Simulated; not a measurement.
# Eu4Ge4Mg4, PBE: a self-consistent calculation at fixed positions

Program: an electronic-structure code (development build), plane waves with its own PAW datasets. The cell is a known structure type with other elements put in, then strained and with its atoms displaced. It was generated, and needn't be a real material.

## Input

Lengths are in Å, energies in eV and positions fractional. Keys for the starting density, mixing and convergence are left out.

```yaml
crystal:
  lattice:
    - [7.914387, -0.004732, -0.008289]
    - [-0.00284, 4.752715, -0.011249]
    - [-0.008972, -0.020289, 8.557508]
  atoms:
    - { symbol: Eu, position: [0.000562, 0.226283, 0.681683] }
    - { symbol: Eu, position: [0.484423, 0.785153, 0.197295] }
    - { symbol: Eu, position: [0.498564, 0.218528, 0.800075] }
    - { symbol: Eu, position: [0.986399, 0.729173, 0.313632] }
    - { symbol: Ge, position: [0.273681, 0.242486, 0.398342] }
    - { symbol: Ge, position: [0.203292, 0.741066, 0.905686] }
    - { symbol: Ge, position: [0.754467, 0.227637, 0.119433] }
    - { symbol: Ge, position: [0.739528, 0.77348, 0.619858] }
    - { symbol: Mg, position: [0.154723, 0.228793, 0.064767] }
    - { symbol: Mg, position: [0.352461, 0.743062, 0.570609] }
    - { symbol: Mg, position: [0.650465, 0.260914, 0.432272] }
    - { symbol: Mg, position: [0.829572, 0.749658, 0.923894] }
kpoints:
  mp_grid: { grid: [3, 4, 2], shift: [0.0, 0.5, 0.5] }
magnetization:
  spin_polarized: false
scf:
  occupations: { method: fermi_dirac }
  lower_state_search: "off"
hamiltonian:
  pseudopotentials: { kind: paw }
  xc: pbe
basis:
  ecutwfc: 420
```

## Result

- Free energy: -59920.2694 eV per cell, -4993.3558 eV per atom (its zero depends on the PAW datasets)
- Energy extrapolated to zero smearing: -59918.4339 eV per cell
- Valence electrons: 164
- k-points at the start of the run: 12
- Spin: not polarised

Electrons near each atom are the smooth valence density's integral over a sphere (radii in Å: Eu 1.40, Ge 1.40, Mg 1.40). The spheres may overlap, only waves up to 11 Å⁻¹ are summed, and the values aren't ionic charges.

| Atom | Electrons |
|---|---|
| Eu 1 | 14.69 |
| Eu 2 | 14.70 |
| Eu 3 | 14.69 |
| Eu 4 | 14.66 |
| Ge 5 | 12.83 |
| Ge 6 | 12.82 |
| Ge 7 | 12.81 |
| Ge 8 | 12.87 |
| Mg 9 | 8.88 |
| Mg 10 | 8.87 |
| Mg 11 | 8.87 |
| Mg 12 | 8.88 |

Long-wave Fourier components of the smooth valence density, as its integral over the cell times exp(-iG·r), in electrons:

| h k l | d, Å | Re | Im |
|---|---|---|---|
| 0 0 1 | 8.557 | -2.35 | 0.18 |
| 1 0 0 | 7.914 | 0.05 | 0.89 |
| 1 0 -1 | 5.816 | 4.06 | -2.78 |
| 1 0 1 | 5.804 | 1.68 | 1.07 |
| 0 1 0 | 4.753 | 9.20 | 0.03 |
| 0 0 2 | 4.279 | -6.48 | -1.61 |
| 0 1 -1 | 4.163 | -0.16 | 0.58 |
| 0 1 1 | 4.146 | 4.62 | 4.36 |
| 1 -1 0 | 4.077 | -2.94 | -1.38 |
| 1 1 0 | 4.072 | -5.03 | 5.10 |
| 2 0 0 | 3.957 | -7.26 | 0.08 |
| 1 0 -2 | 3.767 | -18.0 | -7.20 |
| 1 0 2 | 3.761 | 23.4 | -3.91 |
| 1 -1 1 | 3.685 | -13.1 | 4.94 |

This state isn't known to be the ground state.
